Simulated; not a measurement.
# Co2O4, r2SCAN: a self-consistent calculation at fixed positions

Program: an electronic-structure code (development build), plane waves with its own PAW datasets. The cell is a known structure type with other elements put in, at an estimated volume. It was generated, and needn't be a real material.

## Input

Lengths are in Å, energies in eV and positions fractional. Keys for the starting density, mixing and convergence are left out.

```yaml
crystal:
  lattice:
    - [4.46656075, 0.0, 0.0]
    - [0.0, 4.46656075, 0.0]
    - [0.0, 0.0, 2.9361012]
  atoms:
    - { symbol: Co, position: [0.0, 0.0, 0.0], spin: 5.0 }
    - { symbol: Co, position: [0.5, 0.5, 0.5], spin: -5.0 }
    - { symbol: O, position: [0.304, 0.304, 0.0] }
    - { symbol: O, position: [0.696, 0.696, 0.0] }
    - { symbol: O, position: [0.804, 0.196, 0.5] }
    - { symbol: O, position: [0.196, 0.804, 0.5] }
kpoints:
  mp_grid: { grid: [4, 4, 6], shift: [0.5, 0.5, 0.0] }
magnetization:
  spin_polarized: true
scf:
  occupations: { method: fermi_dirac }
hamiltonian:
  pseudopotentials: { kind: paw }
  xc: r2scan
basis:
  ecutwfc: 500
```

## Result

- Free energy: -12533.0429 eV per cell, -2088.8405 eV per atom (its zero depends on the PAW datasets)
- Energy extrapolated to zero smearing: -12533.0093 eV per cell
- Valence electrons: 58
- k-points at the start of the run: 24
- Spin: collinear
- Total spin moment of the cell: about -2.2 μB

Electrons near each atom are the smooth valence density's integral over a sphere (radii in Å: Co 1.39, O 0.95). The spheres may overlap, only waves up to 11 Å⁻¹ are summed, and the values aren't ionic charges. The spin moments are the program's own, from other spheres that don't overlap.

| Atom | Electrons | Spin moment, μB |
|---|---|---|
| Co 1 | 17.51 | -0.63 |
| Co 2 | 17.51 | -0.63 |
| O 3 | 5.60 | -0.21 |
| O 4 | 5.60 | -0.21 |
| O 5 | 5.60 | -0.21 |
| O 6 | 5.60 | -0.21 |

Long-wave Fourier components of the smooth valence density, as the integral over the cell of the density times exp(-iG·r), in electrons:

| h k l | d, Å | Re | Im |
|---|---|---|---|
| 1 1 0 | 3.158 | 27.2 | 0.00 |
| 1 -1 0 | 3.158 | 27.2 | 0.00 |
| 0 1 1 | 2.454 | 17.0 | 0.00 |
| 0 1 -1 | 2.454 | 17.0 | 0.00 |
| 1 0 1 | 2.454 | 17.0 | 0.00 |
| 1 0 -1 | 2.454 | 17.0 | 0.00 |
| 0 2 0 | 2.233 | 10.2 | 0.00 |
| 2 0 0 | 2.233 | 10.2 | 0.00 |
| 1 1 1 | 2.150 | -11.6 | 0.00 |
| 1 1 -1 | 2.150 | -11.6 | 0.00 |
| 1 -1 1 | 2.150 | 11.6 | 0.00 |
| 1 -1 -1 | 2.150 | 11.6 | 0.00 |
| 1 2 0 | 1.998 | 7.09 | 0.00 |
| 1 -2 0 | 1.998 | -7.09 | 0.00 |

This state isn't known to be the ground state.
